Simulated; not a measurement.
# B5W2, a composed functional: a self-consistent calculation at fixed positions

Program: an electronic-structure code (development build), plane waves with its own PAW datasets. The cell is strained, with displaced atoms. It was generated, and needn't be a real material.

## Input

Lengths are in Å, energies in eV and positions fractional. Keys for the starting density, mixing and convergence are left out.

```yaml
crystal:
  lattice:
    - [1.552977, 2.67445, 0.004275]
    - [-1.432238, 2.604741, -0.004377]
    - [-0.020199, -1.759866, 6.948318]
  atoms:
    - { symbol: B, position: [0.181609, 0.193256, 0.553643] }
    - { symbol: B, position: [0.819473, 0.803685, 0.446387] }
    - { symbol: B, position: [0.34414, 0.331709, 0.001233] }
    - { symbol: B, position: [0.688565, 0.656791, 0.995436] }
    - { symbol: B, position: [0.500987, 0.50391, 0.505459] }
    - { symbol: W, position: [0.096651, 0.058488, 0.229163] }
    - { symbol: W, position: [0.908862, 0.920149, 0.77001] }
kpoints:
  mp_grid: { grid: [4, 5, 2], shift: [0, 0, 0] }
magnetization:
  spin_polarized: false
scf:
  occupations: { method: fermi_dirac, width: 0.1307 }
hamiltonian:
  pseudopotentials: { kind: paw }
  xc: { exchange: pbe, correlation: pbe, exx: { coeff: 0.317 } }
basis:
  ecutwfc: 420
```

## Result

The hybrid ran on the mesh above. Its free energy and density were then corrected to a 7×7×3 mesh, by adding the change that a PBE run showed between the two meshes.

- Free energy: -21543.7176 eV per cell, -3077.6739 eV per atom (its zero depends on the PAW datasets)
- Valence electrons: 43
- k-points at the start of the run: 22
- Spin: not polarised

Electrons near each atom are the smooth valence density's integral over a sphere (radii in Å: B 1.15, W 1.40). The spheres may overlap, only waves up to 11 Å⁻¹ are summed, and the values aren't ionic charges.

| Atom | Electrons |
|---|---|
| B 1 | 3.91 |
| B 2 | 3.87 |
| B 3 | 3.68 |
| B 4 | 3.68 |
| B 5 | 3.78 |
| W 6 | 13.02 |
| W 7 | 13.07 |

Long-wave Fourier components of the smooth valence density, as its integral over the cell times exp(-iG·r), in electrons:

| h k l | d, Å | Re | Im |
|---|---|---|---|
| 0 0 1 | 6.948 | 0.86 | 0.15 |
| 0 0 2 | 3.474 | -8.84 | -0.13 |
| 1 0 0 | 2.630 | 9.09 | -0.05 |
| 1 1 -1 | 2.617 | 10.0 | 0.66 |
| 1 0 -1 | 2.565 | 6.45 | 0.00 |
| 1 1 0 | 2.557 | 4.56 | 0.37 |
| 0 1 0 | 2.526 | 9.17 | 0.72 |
| 0 1 -1 | 2.477 | 4.69 | 0.37 |
| 1 0 1 | 2.366 | -4.92 | 0.13 |
| 1 1 -2 | 2.353 | -3.32 | -0.02 |
| 0 0 3 | 2.316 | -3.83 | 0.12 |
| 0 1 1 | 2.283 | -3.11 | -0.29 |
| 1 0 -2 | 2.231 | -6.35 | 0.17 |
| 1 1 1 | 2.229 | -7.60 | -0.28 |

This state isn't known to be the ground state.
